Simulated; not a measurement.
# ErS2Tl, r2SCAN with spin-orbit coupling: a self-consistent calculation at fixed positions

Program: an electronic-structure code (development build), plane waves with its own PAW datasets. The cell matches entry 1537499 of the Crystallography Open Database, at 0.998 times its volume per atom.

## Input

Lengths are in Å, energies in eV and positions fractional. Keys for the starting density, mixing and convergence are left out.

```yaml
crystal:
  lattice:
    - [1.978709, 3.427225, 0.0]
    - [-1.978709, 3.427225, 0.0]
    - [-1.978709, 1.142405, 7.485118]
  atoms:
    - { symbol: Er, position: [0.0, 0.0, 0.0], spin: 3, spin_axis: [0.44802, -0.86678, -0.21901] }
    - { symbol: S, position: [0.264, 0.472, 0.792] }
    - { symbol: S, position: [0.736, 0.528, 0.208] }
    - { symbol: Tl, position: [0.5, 0.0, 0.5] }
kpoints:
  mp_grid: { grid: [5, 6, 3], shift: [0.0, 0.0, 0.5] }
magnetization:
  noncollinear: true
  spin_orbit: true
scf:
  occupations: { method: fermi_dirac, width: 0.0109 }
hamiltonian:
  pseudopotentials: { kind: paw_fr }
  xc: r2scan
basis:
  ecutwfc: 500
```

## Result

- Free energy: -25320.9605 eV per cell, -6330.2401 eV per atom (its zero depends on the PAW datasets)
- Energy extrapolated to zero smearing: -25320.9605 eV per cell
- Valence electrons: 47
- k-points at the start of the run: 46
- Spin: spinor wavefunctions
- Total spin moment of the cell: about (1.3, -2.6, -0.7) μB

Electrons near each atom are the smooth valence density's integral over a sphere (radii in Å: Er 1.40, S 1.32, Tl 1.40). The spheres may overlap, only waves up to 11 Å⁻¹ are summed, and the values aren't ionic charges. The spin moments are the program's own, under a smooth weight round each atom that overlaps its neighbours', so an atom can show some of a neighbour's spin and they needn't add up to the total.

| Atom | Electrons | Spin moment (x, y, z), μB |
|---|---|---|
| Er 1 | 19.74 | 1.27, -2.45, -0.62 |
| S 2 | 5.38 | 0.00, -0.01, 0.00 |
| S 3 | 5.38 | 0.00, -0.01, 0.00 |
| Tl 4 | 11.18 | 0.00, 0.00, 0.00 |

Long-wave Fourier components of the smooth valence density, as its integral over the cell times exp(-iG·r), in electrons:

| h k l | d, Å | Re | Im |
|---|---|---|---|
| 0 0 1 | 7.485 | 11.4 | 0.00 |
| 0 0 2 | 3.743 | 18.4 | 0.00 |
| 1 1 0 | 3.388 | 7.01 | 0.00 |
| 1 0 0 | 3.388 | 7.01 | 0.00 |
| 0 1 1 | 3.388 | 7.00 | 0.00 |
| 1 0 -1 | 3.278 | 16.6 | 0.00 |
| 0 1 0 | 3.278 | 16.6 | 0.00 |
| 1 1 1 | 3.278 | 16.6 | 0.00 |
| 1 1 -1 | 2.925 | 25.7 | 0.00 |
| 0 1 2 | 2.925 | 25.7 | 0.00 |
| 1 0 1 | 2.925 | 25.7 | 0.00 |
| 0 1 -1 | 2.724 | 5.27 | 0.00 |
| 1 0 -2 | 2.724 | 5.27 | 0.00 |
| 1 1 2 | 2.724 | 5.27 | 0.00 |

This state isn't known to be the ground state. An open f shell has many self-consistent states, and a run often ends in a higher one.
